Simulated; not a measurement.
# Pd2ErSn, r2SCAN: a self-consistent calculation at fixed positions

Program: an electronic-structure code (development build), plane waves with its own PAW datasets. The cell is a known structure type with other elements put in, at an estimated volume. It was generated, and needn't be a real material.

## Input

Lengths are in Å, energies in eV and positions fractional. Keys for the starting density, mixing and convergence are left out.

```yaml
crystal:
  lattice:
    - [0.0, 3.280381, 3.280381]
    - [3.280381, 0.0, 3.280381]
    - [3.280381, 3.280381, 0.0]
  atoms:
    - { symbol: Pd, position: [0.25, 0.25, 0.25] }
    - { symbol: Pd, position: [0.75, 0.75, 0.75] }
    - { symbol: Er, position: [0.5, 0.5, 0.5] }
    - { symbol: Sn, position: [0.0, 0.0, 0.0] }
kpoints:
  mp_grid: { grid: [5, 5, 5], shift: [0.0, 0.0, 0.0] }
magnetization:
  spin_polarized: false
scf:
  occupations: { method: fermi_dirac }
  lower_state_search: standard
hamiltonian:
  pseudopotentials: { kind: paw }
  xc: r2scan
basis:
  ecutwfc: 500
```

## Result

- Free energy: -32109.8783 eV per cell, -8027.4696 eV per atom (its zero depends on the PAW datasets)
- Energy extrapolated to zero smearing: -32109.6787 eV per cell
- Valence electrons: 72
- k-points at the start of the run: 63 (the crystal's symmetry wasn't imposed)
- Spin: not polarised

Electrons near each atom are the smooth valence density's integral over a sphere (radii in Å: Pd 1.40, Er 1.40, Sn 1.40). The spheres may overlap, only waves up to 11 Å⁻¹ are summed, and the values aren't ionic charges.

| Atom | Electrons |
|---|---|
| Pd 1 | 17.48 |
| Pd 2 | 17.48 |
| Er 3 | 20.18 |
| Sn 4 | 12.40 |

Long-wave Fourier components of the smooth valence density, as its integral over the cell times exp(-iG·r), in electrons:

| h k l | d, Å | Re | Im |
|---|---|---|---|
| 0 0 1 | 3.788 | -6.85 | 0.00 |
| 0 1 0 | 3.788 | -6.85 | 0.00 |
| 1 0 0 | 3.788 | -6.85 | 0.00 |
| 1 1 1 | 3.788 | -6.85 | 0.00 |
| 0 1 1 | 3.280 | -0.85 | 0.00 |
| 1 0 1 | 3.280 | -0.85 | 0.00 |
| 1 1 0 | 3.280 | -0.85 | 0.00 |
| 0 1 -1 | 2.320 | 36.3 | 0.00 |
| 1 0 -1 | 2.320 | 36.3 | 0.00 |
| 1 1 2 | 2.320 | 36.3 | 0.00 |
| 1 2 1 | 2.320 | 36.3 | 0.00 |
| 1 -1 0 | 2.320 | 36.3 | 0.00 |
| 2 1 1 | 2.320 | 36.3 | 0.00 |
| 0 1 2 | 1.978 | -4.98 | 0.00 |

This state isn't known to be the ground state.
